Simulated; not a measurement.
# PtIn2, a composed functional with spin-orbit coupling: a self-consistent calculation at fixed positions

Program: an electronic-structure code (development build), plane waves with its own PAW datasets. The cell is strained, with displaced atoms. It was generated, and needn't be a real material.

## Input

Lengths are in Å, energies in eV and positions fractional. Keys for the starting density, mixing and convergence are left out.

```yaml
crystal:
  lattice:
    - [-0.061794, 3.145613, 3.13363]
    - [3.115517, -0.069068, 3.140904]
    - [3.097841, 3.135211, -0.051392]
  atoms:
    - { symbol: Pt, position: [0.96638, 0.034073, 0.982419] }
    - { symbol: In, position: [0.187502, 0.298023, 0.268836] }
    - { symbol: In, position: [0.764733, 0.748651, 0.741001] }
kpoints:
  mp_grid: { grid: [3, 3, 3], shift: [0, 0, 0] }
magnetization:
  noncollinear: true
  spin_orbit: true
scf:
  occupations: { method: fermi_dirac }
hamiltonian:
  pseudopotentials: { kind: paw_fr }
  xc: { exchange: pbe, correlation: pbe, exx: { coeff: 0.084 } }
basis:
  ecutwfc: 420
```

## Result

The hybrid ran on the mesh above. Its free energy and density were then corrected to a 5×5×5 mesh, by adding the change that a PBE run showed between the two meshes.

- Free energy: -23749.9216 eV per cell, -7916.6405 eV per atom (its zero depends on the PAW datasets)
- Valence electrons: 44
- k-points at the start of the run: 14
- Spin: spinor wavefunctions, with every site's spin moment under 0.01 μB

Electrons near each atom are the smooth valence density's integral over a sphere (radii in Å: Pt 1.40, In 1.40). The spheres may overlap, only waves up to 11 Å⁻¹ are summed, and the values aren't ionic charges.

| Atom | Electrons |
|---|---|
| Pt 1 | 17.20 |
| In 2 | 11.60 |
| In 3 | 11.62 |

Long-wave Fourier components of the smooth valence density, as its integral over the cell times exp(-iG·r), in electrons:

| h k l | d, Å | Re | Im |
|---|---|---|---|
| 0 1 0 | 3.683 | 9.81 | -2.33 |
| 1 0 0 | 3.672 | 16.7 | 3.31 |
| 0 0 1 | 3.655 | 11.1 | 1.47 |
| 1 1 1 | 3.577 | 12.5 | 1.36 |
| 1 0 1 | 3.174 | -4.68 | 1.77 |
| 1 1 0 | 3.162 | -4.30 | -0.09 |
| 0 1 1 | 3.137 | -3.69 | 1.52 |
| 0 1 -1 | 2.261 | 18.3 | -3.74 |
| 1 -1 0 | 2.260 | 16.9 | 6.19 |
| 1 0 -1 | 2.243 | 17.9 | 2.64 |
| 2 1 1 | 2.219 | 17.7 | 3.65 |
| 1 2 1 | 2.211 | 17.9 | -2.65 |
| 1 1 2 | 2.203 | 18.0 | 0.98 |
| 1 -1 1 | 1.932 | 7.75 | 3.77 |

This state isn't known to be the ground state.
